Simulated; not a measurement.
# Au2Se8Cu2, r2SCAN: a self-consistent calculation at fixed positions

Program: an electronic-structure code (development build), plane waves with its own PAW datasets. The cell is strained, with displaced atoms. It was generated, and needn't be a real material.

## Input

Lengths are in Å, energies in eV and positions fractional. Keys for the starting density, mixing and convergence are left out.

```yaml
crystal:
  lattice:
    - [4.354836, -0.006306, 0.102085]
    - [-0.010875, 7.795162, -0.14603]
    - [-0.283302, -0.157861, 8.230662]
  atoms:
    - { symbol: Au, position: [0.496993, 0.000372, 0.037371] }
    - { symbol: Au, position: [0.555899, 0.476071, 0.005181] }
    - { symbol: Se, position: [0.05392, 0.261794, 0.62863] }
    - { symbol: Se, position: [0.963289, 0.73886, 0.360386] }
    - { symbol: Se, position: [0.430259, 0.000911, 0.721049] }
    - { symbol: Se, position: [0.618873, 0.530265, 0.331668] }
    - { symbol: Se, position: [0.612098, 0.985226, 0.332084] }
    - { symbol: Se, position: [0.406539, 0.491166, 0.703138] }
    - { symbol: Cu, position: [0.946388, 0.250639, 0.3307] }
    - { symbol: Cu, position: [0.059027, 0.737697, 0.651179] }
    - { symbol: Se, position: [0.103982, 0.246137, 0.054482] }
    - { symbol: Se, position: [0.790759, 0.761253, 0.914206] }
kpoints:
  mp_grid: { grid: [4, 3, 3], shift: [0.5, 0.5, 0.0] }
magnetization:
  spin_polarized: false
scf:
  occupations: { method: fermi_dirac }
  lower_state_search: "off"
hamiltonian:
  pseudopotentials: { kind: paw }
  xc: r2scan
basis:
  ecutwfc: 500
```

## Result

- Free energy: -83414.2515 eV per cell, -6951.1876 eV per atom (its zero depends on the PAW datasets)
- Energy extrapolated to zero smearing: -83414.2128 eV per cell
- Valence electrons: 204
- k-points at the start of the run: 18
- Spin: not polarised

Electrons near each atom are the smooth valence density's integral over a sphere (radii in Å: Au 1.40, Se 1.40, Cu 1.40). The spheres may overlap, only waves up to 11 Å⁻¹ are summed, and the values aren't ionic charges.

| Atom | Electrons |
|---|---|
| Au 1 | 17.92 |
| Au 2 | 17.78 |
| Se 3 | 14.89 |
| Se 4 | 15.12 |
| Se 5 | 14.81 |
| Se 6 | 15.09 |
| Se 7 | 15.01 |
| Se 8 | 14.98 |
| Cu 9 | 18.47 |
| Cu 10 | 18.43 |
| Se 11 | 15.00 |
| Se 12 | 15.04 |

Long-wave Fourier components of the smooth valence density, as its integral over the cell times exp(-iG·r), in electrons:

| h k l | d, Å | Re | Im |
|---|---|---|---|
| 0 0 1 | 8.231 | 0.70 | -0.78 |
| 0 1 0 | 7.791 | -1.76 | 0.49 |
| 0 1 -1 | 5.768 | 20.7 | -2.65 |
| 0 1 1 | 5.554 | -11.7 | -9.90 |
| 1 0 0 | 4.356 | -1.26 | 12.1 |
| 0 0 2 | 4.115 | -9.17 | 4.03 |
| 0 2 0 | 3.896 | -5.30 | 1.92 |
| 1 0 -1 | 3.868 | -64.1 | 9.06 |
| 1 0 1 | 3.832 | -0.29 | -0.30 |
| 1 -1 0 | 3.808 | 12.3 | 4.11 |
| 1 1 0 | 3.796 | -21.9 | -9.05 |
| 0 1 -2 | 3.697 | 16.1 | -4.30 |
| 0 1 2 | 3.583 | -18.5 | -6.07 |
| 0 2 -1 | 3.574 | 24.1 | 7.43 |

This state isn't known to be the ground state.
